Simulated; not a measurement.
# Yb2Sb2, PBE +U: a self-consistent calculation at fixed positions

Program: an electronic-structure code (development build), plane waves with its own PAW datasets. The cell is a known structure type with other elements put in, at an estimated volume. It was generated, and needn't be a real material.

## Input

Lengths are in Å, energies in eV and positions fractional. Keys for the starting density, mixing and convergence are left out.

```yaml
crystal:
  lattice:
    - [6.08889146, 3.04444573, 3.04444573]
    - [3.04444573, 6.08889146, 3.04444573]
    - [3.04444573, 3.04444573, 6.08889146]
  atoms:
    - { symbol: Yb, position: [0.0, 0.0, 0.0], spin: 1.0 }
    - { symbol: Yb, position: [0.5, 0.5, 0.5], spin: 1.0 }
    - { symbol: Sb, position: [0.25, 0.25, 0.25] }
    - { symbol: Sb, position: [0.75, 0.75, 0.75] }
kpoints:
  mp_grid: { grid: [5, 5, 5], shift: [0.0, 0.0, 0.0] }
magnetization:
  spin_polarized: true
scf:
  occupations: { method: fermi_dirac }
hamiltonian:
  pseudopotentials: { kind: paw }
  xc: pbe
  hubbard:
    projectors: all-electron-ortho-atomic
    sites: [{ species: Yb, l: f, u_eff: 7.22 }]
basis:
  ecutwfc: 420
```

## Result

- Free energy: -40560.6575 eV per cell, -10140.1644 eV per atom (its zero depends on the PAW datasets)
- Energy extrapolated to zero smearing: -40560.5995 eV per cell
- Valence electrons: 78
- k-points at the start of the run: 19
- Spin: collinear, with every site's spin moment under 0.01 μB

Electrons near each atom are the smooth valence density's integral over a sphere (radii in Å: Yb 1.40, Sb 1.40). The spheres may overlap, only waves up to 11 Å⁻¹ are summed, and the values aren't ionic charges.

| Atom | Electrons |
|---|---|
| Yb 1 | 22.18 |
| Yb 2 | 22.18 |
| Sb 3 | 13.25 |
| Sb 4 | 13.25 |

Long-wave Fourier components of the smooth valence density, as its integral over the cell times exp(-iG·r), in electrons:

| h k l | d, Å | Re | Im |
|---|---|---|---|
| 0 1 1 | 3.515 | 15.8 | 0.00 |
| 1 0 1 | 3.515 | 15.8 | 0.00 |
| 1 1 0 | 3.515 | 15.8 | 0.00 |
| 2 2 2 | 3.515 | 15.8 | 0.00 |
| 1 1 2 | 3.044 | 51.3 | 0.00 |
| 1 2 1 | 3.044 | 51.3 | 0.00 |
| 2 1 1 | 3.044 | 51.3 | 0.00 |
| 0 1 -1 | 2.153 | 38.6 | 0.00 |
| 1 0 -1 | 2.153 | 38.6 | 0.00 |
| 1 -1 0 | 2.153 | 38.6 | 0.00 |
| 2 3 3 | 2.153 | 38.6 | 0.00 |
| 3 2 3 | 2.153 | 38.6 | 0.00 |
| 3 3 2 | 2.153 | 38.6 | 0.00 |
| 2 1 3 | 1.836 | 11.3 | 0.00 |

This state isn't known to be the ground state.
